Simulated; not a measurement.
# Ti2Sb2, a composed functional: a self-consistent calculation at fixed positions

Program: an electronic-structure code (development build), plane waves with its own PAW datasets. The cell is strained, with displaced atoms. It was generated, and needn't be a real material.

## Input

Lengths are in Å, energies in eV and positions fractional. Keys for the starting density, mixing and convergence are left out.

```yaml
crystal:
  lattice:
    - [2.121316, 3.656919, -0.000271]
    - [-2.124353, 3.658672, -0.018928]
    - [0.028401, -0.016873, 6.461698]
  atoms:
    - { symbol: Ti, position: [0.285008, 0.318046, 0.2563] }
    - { symbol: Ti, position: [0.700522, 0.743956, 0.749497] }
    - { symbol: Sb, position: [0.014364, 0.030238, 0.978355] }
    - { symbol: Sb, position: [0.988694, 0.015393, 0.530949] }
kpoints:
  mp_grid: { grid: [3, 3, 2], shift: [0, 0, 0] }
magnetization:
  spin_polarized: false
scf:
  occupations: { method: fermi_dirac }
hamiltonian:
  pseudopotentials: { kind: paw }
  xc:
    exchange: pbe
    correlation: pbe
    exx: [{ coeff: 0.38, omega: 0.512 }, { coeff: 0.138 }]
basis:
  ecutwfc: 420
```

## Result

The hybrid ran on the mesh above. Its free energy and density were then corrected to a 5×5×3 mesh, by adding the change that a PBE run showed between the two meshes.

- Free energy: -17978.2366 eV per cell, -4494.5591 eV per atom (its zero depends on the PAW datasets)
- Valence electrons: 54
- k-points at the start of the run: 10
- Spin: not polarised

Electrons near each atom are the smooth valence density's integral over a sphere (radii in Å: Ti 1.40, Sb 1.40). The spheres may overlap, only waves up to 11 Å⁻¹ are summed, and the values aren't ionic charges.

| Atom | Electrons |
|---|---|
| Ti 1 | 10.47 |
| Ti 2 | 10.78 |
| Sb 3 | 13.27 |
| Sb 4 | 13.32 |

Long-wave Fourier components of the smooth valence density, as its integral over the cell times exp(-iG·r), in electrons:

| h k l | d, Å | Re | Im |
|---|---|---|---|
| 0 0 1 | 6.461 | -0.32 | 4.35 |
| 0 1 0 | 3.673 | 16.7 | -2.14 |
| 1 0 0 | 3.671 | 16.2 | -0.35 |
| 1 1 0 | 3.658 | 5.77 | -1.00 |
| 0 0 2 | 3.231 | 2.78 | -0.49 |
| 0 1 -1 | 3.207 | 14.2 | -6.54 |
| 1 0 1 | 3.199 | -14.4 | 1.16 |
| 1 1 -1 | 3.190 | -7.28 | -4.43 |
| 1 0 -1 | 3.185 | 14.7 | -3.59 |
| 0 1 1 | 3.179 | -13.9 | 5.26 |
| 1 1 1 | 3.176 | 7.20 | -0.61 |
| 0 1 -2 | 2.438 | 15.7 | -1.47 |
| 1 0 2 | 2.431 | 17.7 | -0.99 |
| 1 1 -2 | 2.428 | 23.5 | -2.49 |

This state isn't known to be the ground state.
